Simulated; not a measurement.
# GeO4Ca2, a composed functional: a self-consistent calculation at fixed positions

Program: an electronic-structure code (development build), plane waves with its own PAW datasets. The cell is disordered. It was generated, and needn't be a real material.

## Input

Lengths are in Å, energies in eV and positions fractional. Keys for the starting density, mixing and convergence are left out.

```yaml
crystal:
  lattice:
    - [4.088375, -0.369587, 1.023299]
    - [0.091494, 4.940863, -0.522243]
    - [-0.654782, 0.043741, 4.014519]
  atoms:
    - { symbol: Ge, position: [0.463843, 0.554727, 0.438906] }
    - { symbol: O, position: [0.191943, 0.951906, 0.63039] }
    - { symbol: O, position: [0.113789, 0.352348, 0.214621] }
    - { symbol: O, position: [0.207742, 0.287567, 0.716972] }
    - { symbol: O, position: [0.376304, 0.940279, 0.00122] }
    - { symbol: Ca, position: [0.869561, 0.630933, 0.908318] }
    - { symbol: Ca, position: [0.71476, 0.071465, 0.456028] }
kpoints:
  mp_grid: { grid: [4, 4, 5], shift: [0.0, 0.0, 0.5] }
magnetization:
  spin_polarized: false
scf:
  occupations: { method: fermi_dirac, width: 0.1141 }
  lower_state_search: "off"
hamiltonian:
  pseudopotentials: { kind: paw }
  xc: { exchange: r2scan, correlation: pbe }
basis:
  ecutwfc: 500
```

## Result

- Free energy: -10213.0467 eV per cell, -1459.0067 eV per atom (its zero depends on the PAW datasets)
- Energy extrapolated to zero smearing: -10212.9714 eV per cell
- Valence electrons: 58
- k-points at the start of the run: 42
- Spin: not polarised

Electrons near each atom are the smooth valence density's integral over a sphere (radii in Å: Ge 1.40, O 0.95, Ca 1.40). The spheres may overlap, only waves up to 11 Å⁻¹ are summed, and the values aren't ionic charges.

| Atom | Electrons |
|---|---|
| Ge 1 | 13.30 |
| O 2 | 5.60 |
| O 3 | 5.64 |
| O 4 | 5.61 |
| O 5 | 5.52 |
| Ca 6 | 8.73 |
| Ca 7 | 8.74 |

Long-wave Fourier components of the smooth valence density, as its integral over the cell times exp(-iG·r), in electrons:

| h k l | d, Å | Re | Im |
|---|---|---|---|
| 0 1 0 | 4.927 | -3.83 | 0.35 |
| 1 0 0 | 4.200 | -4.27 | -7.35 |
| 0 0 1 | 4.038 | -9.40 | 1.23 |
| 1 -1 0 | 3.344 | 5.49 | 4.71 |
| 0 1 -1 | 3.269 | 3.24 | -0.75 |
| 1 1 0 | 3.067 | -2.95 | -4.47 |
| 1 0 1 | 3.025 | 12.1 | 4.87 |
| 0 1 1 | 2.995 | -0.84 | 8.14 |
| 1 0 -1 | 2.809 | 6.34 | -4.79 |
| 1 -1 1 | 2.741 | 2.34 | -9.32 |
| 0 2 0 | 2.464 | 10.5 | -3.60 |
| 1 1 -1 | 2.444 | -17.9 | -0.61 |
| 1 1 1 | 2.441 | -14.0 | -9.12 |
| 1 -1 -1 | 2.437 | -17.6 | -11.4 |

This state isn't known to be the ground state.
